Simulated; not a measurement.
# Au2, a composed functional: a self-consistent calculation at fixed positions

Program: an electronic-structure code (development build), plane waves with its own PAW datasets. The system is an isolated atom, molecule or cluster in a periodic box.

## Input

Lengths are in Å, energies in eV and positions fractional. Keys for the starting density, mixing and convergence are left out.

```yaml
crystal:
  lattice:
    - [11.185311, 0.0, 0.0]
    - [0.0, 12.327718, 0.0]
    - [0.0, 0.0, 11.799383]
  atoms:
    - { symbol: Au, position: [0.498117, 0.045858, 0.684063] }
    - { symbol: Au, position: [0.715733, 0.959277, 0.591064] }
kpoints:
  mp_grid: { grid: [1, 1, 1], shift: [0.0, 0.0, 0.0] }
magnetization:
  spin_polarized: false
scf:
  occupations: { method: gaussian, width: 0.1092 }
  lower_state_search: "off"
hamiltonian:
  pseudopotentials: { kind: paw }
  xc: { exchange: b88, correlation: lyp }
basis:
  ecutwfc: 420
```

## Result

- Free energy: -26349.2416 eV per cell, -13174.6208 eV per atom (its zero depends on the PAW datasets)
- Energy extrapolated to zero smearing: -26349.2416 eV per cell
- Valence electrons: 38
- k-points at the start of the run: 1
- Spin: not polarised

Electrons near each atom are the smooth valence density's integral over a sphere (radii in Å: Au 1.40). The spheres may overlap, only waves up to 11 Å⁻¹ are summed, and the values aren't ionic charges.

| Atom | Electrons |
|---|---|
| Au 1 | 17.55 |
| Au 2 | 17.55 |

Long-wave Fourier components of the smooth valence density, as its integral over the cell times exp(-iG·r), in electrons:

| h k l | d, Å | Re | Im |
|---|---|---|---|
| 0 1 0 | 12.328 | 35.4 | -0.57 |
| 0 0 1 | 11.799 | -22.8 | 26.7 |
| 1 0 0 | 11.185 | -22.3 | 17.7 |
| 0 1 1 | 8.524 | -19.2 | 23.2 |
| 0 1 -1 | 8.524 | -23.5 | -26.6 |
| 1 1 0 | 8.284 | -25.1 | 20.6 |
| 1 -1 0 | 8.284 | -16.3 | 12.6 |
| 1 0 1 | 8.118 | 1.13 | -32.6 |
| 1 0 -1 | 8.118 | 19.6 | 3.82 |
| 1 1 1 | 6.780 | 0.63 | -33.9 |
| 1 1 -1 | 6.780 | 25.8 | 4.59 |
| 1 -1 1 | 6.780 | 1.37 | -27.0 |
| 1 -1 -1 | 6.780 | 10.9 | 2.30 |
| 0 2 0 | 6.164 | 28.7 | -0.93 |

This state isn't known to be the ground state.
